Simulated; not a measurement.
# Br6B2, a composed functional: a self-consistent calculation at fixed positions

Program: an electronic-structure code (development build), plane waves with its own PAW datasets. The cell matches entry 1511461 of the Crystallography Open Database, at 1.010 times its volume per atom.

## Input

Lengths are in Å, energies in eV and positions fractional. Keys for the starting density, mixing and convergence are left out.

```yaml
crystal:
  lattice:
    - [6.428046, 0.0, 0.0]
    - [-3.214023, 5.566852, 0.0]
    - [0.0, 0.0, 6.887622]
  atoms:
    - { symbol: Br, position: [0.3333, 0.0, 0.25] }
    - { symbol: Br, position: [0.3333, 0.3333, 0.75] }
    - { symbol: Br, position: [0.0, 0.3333, 0.25] }
    - { symbol: Br, position: [0.6667, 0.0, 0.75] }
    - { symbol: Br, position: [0.6667, 0.6667, 0.25] }
    - { symbol: Br, position: [0.0, 0.6667, 0.75] }
    - { symbol: B, position: [0.3333, 0.6667, 0.25] }
    - { symbol: B, position: [0.6666, 0.3333, 0.75] }
kpoints:
  mp_grid: { grid: [3, 3, 3], shift: [0.0, 0.0, 0.5] }
magnetization:
  spin_polarized: false
scf:
  occupations: { method: methfessel_paxton, width: 0.2046 }
  lower_state_search: "off"
hamiltonian:
  pseudopotentials: { kind: paw }
  xc: { exchange: rpw86, correlation: lda }
basis:
  ecutwfc: 420
```

## Result

- Free energy: -17472.6262 eV per cell, -2184.0783 eV per atom (its zero depends on the PAW datasets)
- Energy extrapolated to zero smearing: -17472.6262 eV per cell
- Valence electrons: 48
- k-points at the start of the run: 10
- Spin: not polarised

Electrons near each atom are the smooth valence density's integral over a sphere (radii in Å: Br 1.40, B 1.15). The spheres may overlap, only waves up to 11 Å⁻¹ are summed, and the values aren't ionic charges.

| Atom | Electrons |
|---|---|
| Br 1 | 6.00 |
| Br 2 | 6.00 |
| Br 3 | 6.00 |
| Br 4 | 6.00 |
| Br 5 | 6.00 |
| Br 6 | 6.00 |
| B 7 | 2.37 |
| B 8 | 2.37 |

Long-wave Fourier components of the smooth valence density, as its integral over the cell times exp(-iG·r), in electrons:

| h k l | d, Å | Re | Im |
|---|---|---|---|
| 0 1 0 | 5.567 | -2.14 | 0.00 |
| 1 0 0 | 5.567 | -2.14 | 0.00 |
| 1 -1 0 | 5.567 | -2.14 | 0.00 |
| 0 1 1 | 4.330 | 3.17 | 0.00 |
| 0 1 -1 | 4.330 | -3.17 | 0.00 |
| 1 0 1 | 4.330 | -3.17 | 0.00 |
| 1 0 -1 | 4.330 | 3.17 | 0.00 |
| 1 -1 1 | 4.330 | 3.17 | 0.00 |
| 1 -1 -1 | 4.330 | -3.17 | 0.00 |
| 0 0 2 | 3.444 | -23.9 | 0.00 |
| 1 1 0 | 3.214 | -7.04 | 0.00 |
| 1 -2 0 | 3.214 | -7.04 | 0.00 |
| 2 -1 0 | 3.214 | -7.04 | 0.00 |
| 0 1 2 | 2.929 | 1.24 | 0.00 |

This state isn't known to be the ground state.
